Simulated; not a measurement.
# TeBr2O2H4, r2SCAN: a self-consistent calculation at fixed positions

Program: an electronic-structure code (development build), plane waves with its own PAW datasets. The cell is a known structure type with other elements put in, at an estimated volume. It was generated, and needn't be a real material.

## Input

Lengths are in Å, energies in eV and positions fractional. Keys for the starting density, mixing and convergence are left out.

```yaml
crystal:
  lattice:
    - [3.887665, 4.584023, 0.0]
    - [3.887665, -4.584023, 0.0]
    - [0.508527, 0.0, -3.811216]
  atoms:
    - { symbol: Te, position: [0.0, 0.0, 0.0] }
    - { symbol: Br, position: [0.2385, 0.2385, 0.4384] }
    - { symbol: Br, position: [0.7615, 0.7615, 0.5616] }
    - { symbol: O, position: [0.2396, 0.7604, 0.0] }
    - { symbol: O, position: [0.7604, 0.2396, 0.0] }
    - { symbol: H, position: [0.399, 0.781, 0.861] }
    - { symbol: H, position: [0.219, 0.601, 0.139] }
    - { symbol: H, position: [0.601, 0.219, 0.139] }
    - { symbol: H, position: [0.781, 0.399, 0.861] }
kpoints:
  mp_grid: { grid: [3, 3, 5], shift: [0.5, 0.5, 0.5] }
magnetization:
  spin_polarized: false
scf:
  occupations: { method: fermi_dirac }
  lower_state_search: "off"
hamiltonian:
  pseudopotentials: { kind: paw }
  xc: r2scan
basis:
  ecutwfc: 500
```

## Result

- Free energy: -13778.5364 eV per cell, -1530.9485 eV per atom (its zero depends on the PAW datasets)
- Energy extrapolated to zero smearing: -13778.4847 eV per cell
- Valence electrons: 46
- k-points at the start of the run: 16
- Spin: not polarised

Electrons near each atom are the smooth valence density's integral over a sphere (radii in Å: Te 1.40, Br 1.40, O 0.95, H 0.66). The spheres may overlap, only waves up to 11 Å⁻¹ are summed, and the values aren't ionic charges.

| Atom | Electrons |
|---|---|
| Te 1 | 14.16 |
| Br 2 | 6.19 |
| Br 3 | 6.19 |
| O 4 | 5.92 |
| O 5 | 5.92 |
| H 6 | 0.87 |
| H 7 | 0.87 |
| H 8 | 0.87 |
| H 9 | 0.87 |

Long-wave Fourier components of the smooth valence density, as its integral over the cell times exp(-iG·r), in electrons:

| h k l | d, Å | Re | Im |
|---|---|---|---|
| 0 1 0 | 5.899 | 14.0 | 0.00 |
| 1 0 0 | 5.899 | 14.0 | 0.00 |
| 1 -1 0 | 4.584 | 9.33 | 0.00 |
| 1 1 0 | 3.853 | 14.2 | 0.00 |
| 0 0 1 | 3.811 | 15.2 | 0.00 |
| 0 1 1 | 3.360 | 6.97 | 0.00 |
| 1 0 1 | 3.360 | 6.97 | 0.00 |
| 0 1 -1 | 3.063 | 11.7 | 0.00 |
| 1 0 -1 | 3.063 | 11.7 | 0.00 |
| 0 2 0 | 2.950 | -5.76 | 0.00 |
| 2 0 0 | 2.950 | -5.76 | 0.00 |
| 1 -1 1 | 2.931 | -5.52 | 0.00 |
| 1 -1 -1 | 2.931 | -5.52 | 0.00 |
| 1 1 1 | 2.909 | 24.1 | 0.00 |

This state isn't known to be the ground state.
